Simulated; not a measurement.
# B2Er2Al, r2SCAN: a self-consistent calculation at fixed positions

Program: an electronic-structure code (development build), plane waves with its own PAW datasets. The cell is a known structure type with other elements put in, at an estimated volume. It was generated, and needn't be a real material.

## Input

Lengths are in Å, energies in eV and positions fractional. Keys for the starting density, mixing and convergence are left out.

```yaml
crystal:
  lattice:
    - [0.0, 0.0, 3.731938]
    - [3.967801, -2.660553, 1.865969]
    - [3.967801, 2.660553, -1.865969]
  atoms:
    - { symbol: B, position: [0.79, 0.71, 0.29] }
    - { symbol: B, position: [0.21, 0.29, 0.71] }
    - { symbol: Er, position: [0.5, 0.71218, 0.71218] }
    - { symbol: Er, position: [0.5, 0.28782, 0.28782] }
    - { symbol: Al, position: [0.0, 0.0, 0.0] }
kpoints:
  mp_grid: { grid: [6, 4, 4], shift: [0.0, 0.0, 0.0] }
magnetization:
  spin_polarized: false
scf:
  occupations: { method: methfessel_paxton, width: 0.0479 }
hamiltonian:
  pseudopotentials: { kind: paw }
  xc: r2scan
basis:
  ecutwfc: 500
```

## Result

- Free energy: -25046.8108 eV per cell, -5009.3622 eV per atom (its zero depends on the PAW datasets)
- Energy extrapolated to zero smearing: -25046.8099 eV per cell
- Valence electrons: 53
- k-points at the start of the run: 52 (the crystal's symmetry wasn't imposed)
- Spin: not polarised

Electrons near each atom are the smooth valence density's integral over a sphere (radii in Å: B 1.15, Er 1.40, Al 1.40). The spheres may overlap, only waves up to 11 Å⁻¹ are summed, and the values aren't ionic charges.

| Atom | Electrons |
|---|---|
| B 1 | 2.59 |
| B 2 | 2.59 |
| Er 3 | 20.11 |
| Er 4 | 20.11 |
| Al 5 | 2.31 |

Long-wave Fourier components of the smooth valence density, as its integral over the cell times exp(-iG·r), in electrons:

| h k l | d, Å | Re | Im |
|---|---|---|---|
| 0 1 0 | 4.420 | -7.92 | 0.00 |
| 0 0 1 | 4.420 | -7.91 | 0.00 |
| 0 1 1 | 3.968 | -25.0 | 0.00 |
| 1 0 -1 | 3.377 | 4.79 | 0.00 |
| 1 1 0 | 3.377 | 4.79 | 0.00 |
| 1 0 0 | 3.055 | -28.1 | 0.00 |
| 1 1 -1 | 3.055 | -28.1 | 0.00 |
| 0 1 -1 | 2.661 | 24.9 | 0.00 |
| 1 0 -2 | 2.421 | 22.5 | 0.00 |
| 1 1 1 | 2.421 | 22.5 | 0.00 |
| 1 2 0 | 2.421 | 22.5 | 0.00 |
| 1 -1 -1 | 2.421 | 22.5 | 0.00 |
| 0 1 2 | 2.369 | 15.6 | 0.00 |
| 0 2 1 | 2.369 | 15.6 | 0.00 |

This state isn't known to be the ground state.
